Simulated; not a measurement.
# Zr4P8, r2SCAN: a self-consistent calculation at fixed positions

Program: an electronic-structure code (development build), plane waves with its own PAW datasets. The cell is a slab in vacuum. It was generated, and needn't be a real material.

## Input

Lengths are in Å, energies in eV and positions fractional. Keys for the starting density, mixing and convergence are left out.

```yaml
crystal:
  lattice:
    - [3.616936, 0.0, 0.0]
    - [-0.264971, -8.58379, 0.0]
    - [0.0, 0.0, 22.10174075]
  atoms:
    - { symbol: Zr, position: [0.758413, 0.175468, 0.43360944] }
    - { symbol: Zr, position: [0.273106, 0.678048, 0.41861064] }
    - { symbol: Zr, position: [0.786572, 0.340255, 0.5831786] }
    - { symbol: Zr, position: [0.274472, 0.839651, 0.56981477] }
    - { symbol: P, position: [0.787476, 0.646871, 0.61541491] }
    - { symbol: P, position: [0.296392, 0.143338, 0.53087804] }
    - { symbol: P, position: [0.804427, 0.854083, 0.47287756] }
    - { symbol: P, position: [0.23101, 0.363091, 0.38458509] }
    - { symbol: P, position: [0.771929, 0.054625, 0.60613099] }
    - { symbol: P, position: [0.267268, 0.554963, 0.52922891] }
    - { symbol: P, position: [0.770624, 0.461404, 0.46281041] }
    - { symbol: P, position: [0.282897, 0.979437, 0.38547302] }
kpoints:
  mp_grid: { grid: [5, 2, 1], shift: [0.5, 0.5, 0.0] }
magnetization:
  spin_polarized: false
scf:
  occupations: { method: fermi_dirac, width: 0.0215 }
  lower_state_search: "off"
hamiltonian:
  pseudopotentials: { kind: paw }
  xc: r2scan
efield:
  axis: 3
  dipole_correction: true
basis:
  ecutwfc: 500
```

## Result

- Free energy: -22858.9991 eV per cell, -1904.9166 eV per atom (its zero depends on the PAW datasets)
- Energy extrapolated to zero smearing: -22858.9890 eV per cell
- Valence electrons: 88
- k-points at the start of the run: 5
- Spin: not polarised

Electrons near each atom are the smooth valence density's integral over a sphere (radii in Å: Zr 1.40, P 1.39). The spheres may overlap, only waves up to 11 Å⁻¹ are summed, and the values aren't ionic charges.

| Atom | Electrons |
|---|---|
| Zr 1 | 10.14 |
| Zr 2 | 10.05 |
| Zr 3 | 10.02 |
| Zr 4 | 10.11 |
| P 5 | 4.45 |
| P 6 | 4.64 |
| P 7 | 4.58 |
| P 8 | 4.47 |
| P 9 | 4.56 |
| P 10 | 4.71 |
| P 11 | 4.75 |
| P 12 | 4.39 |

Long-wave Fourier components of the smooth valence density, as its integral over the cell times exp(-iG·r), in electrons:

| h k l | d, Å | Re | Im |
|---|---|---|---|
| 0 0 1 | 22.102 | -76.1 | 0.01 |
| 0 0 2 | 11.051 | 46.2 | -0.12 |
| 0 1 0 | 8.584 | 0.31 | -0.17 |
| 0 1 1 | 8.002 | -1.34 | 0.06 |
| 0 1 -1 | 8.002 | 1.01 | 0.09 |
| 0 0 3 | 7.367 | -11.5 | 0.24 |
| 0 1 2 | 6.779 | 1.30 | -0.08 |
| 0 1 -2 | 6.779 | -1.58 | 0.41 |
| 0 1 3 | 5.590 | -0.42 | 0.36 |
| 0 1 -3 | 5.590 | 1.12 | -1.17 |
| 0 0 4 | 5.525 | -15.0 | -0.14 |
| 0 1 4 | 4.646 | -0.30 | -0.71 |
| 0 1 -4 | 4.646 | -0.35 | 1.74 |
| 0 0 5 | 4.420 | 27.4 | -0.32 |

This state isn't known to be the ground state.
